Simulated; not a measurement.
# SiH4N, r2SCAN: a self-consistent calculation at fixed positions

Program: an electronic-structure code (development build), plane waves with its own PAW datasets. The system is an isolated atom, molecule or cluster in a periodic box.

## Input

Lengths are in Å, energies in eV and positions fractional. Keys for the starting density, mixing and convergence are left out.

```yaml
crystal:
  lattice:
    - [15.711889, 0.0, 0.0]
    - [0.0, 15.711889, 0.0]
    - [0.0, 0.0, 15.711889]
  atoms:
    - { symbol: Si, position: [0.5, 0.5, 0.5] }
    - { symbol: H, position: [0.573406363, 0.5, 0.550924234] }
    - { symbol: "N", position: [0.407341107, 0.5, 0.564280302] }
    - { symbol: H, position: [0.422661386, 0.5, 0.627365677] }
    - { symbol: H, position: [0.37087718, 0.552451974, 0.552719681] }
    - { symbol: H, position: [0.37087718, 0.447548026, 0.552719681] }
kpoints:
  mp_grid: { grid: [1, 1, 1], shift: [0.0, 0.0, 0.0] }
magnetization:
  spin_polarized: true
scf:
  occupations: { method: fermi_dirac }
hamiltonian:
  pseudopotentials: { kind: paw }
  xc: r2scan
basis:
  ecutwfc: 500
```

## Result

- Free energy: -1085.2167 eV per cell, -180.8694 eV per atom (its zero depends on the PAW datasets)
- Energy extrapolated to zero smearing: -1085.2167 eV per cell
- Valence electrons: 13
- k-points at the start of the run: 1
- Spin: collinear
- Total spin moment of the cell: about 1.0 μB

Electrons near each atom are the smooth valence density's integral over a sphere (radii in Å: Si 1.40, H 0.66, N 1.02). The spheres may overlap, only waves up to 11 Å⁻¹ are summed, and the values aren't ionic charges. The spin moments are the program's own, from other spheres that don't overlap.

| Atom | Electrons | Spin moment, μB |
|---|---|---|
| Si 1 | 3.87 | 0.04 |
| H 2 | 0.78 | 0.00 |
| N 3 | 5.63 | 0.00 |
| H 4 | 0.95 | 0.00 |
| H 5 | 0.94 | 0.01 |
| H 6 | 0.94 | 0.01 |

Long-wave Fourier components of the smooth valence density, as its integral over the cell times exp(-iG·r), in electrons:

| h k l | d, Å | Re | Im |
|---|---|---|---|
| 0 0 1 | 15.712 | -11.8 | 3.26 |
| 0 1 0 | 15.712 | -12.5 | 0.00 |
| 1 0 0 | 15.712 | -11.2 | -3.81 |
| 0 1 1 | 11.110 | 11.4 | -3.19 |
| 0 1 -1 | 11.110 | 11.4 | 3.19 |
| 1 0 1 | 11.110 | 11.7 | 0.76 |
| 1 0 -1 | 11.110 | 8.66 | 6.01 |
| 1 1 0 | 11.110 | 10.7 | 3.71 |
| 1 -1 0 | 11.110 | 10.7 | 3.71 |
| 1 1 1 | 9.071 | -11.3 | -0.71 |
| 1 1 -1 | 9.071 | -8.32 | -5.87 |
| 1 -1 1 | 9.071 | -11.3 | -0.71 |
| 1 -1 -1 | 9.071 | -8.32 | -5.87 |
| 0 0 2 | 7.856 | 8.80 | -5.57 |

This state isn't known to be the ground state.
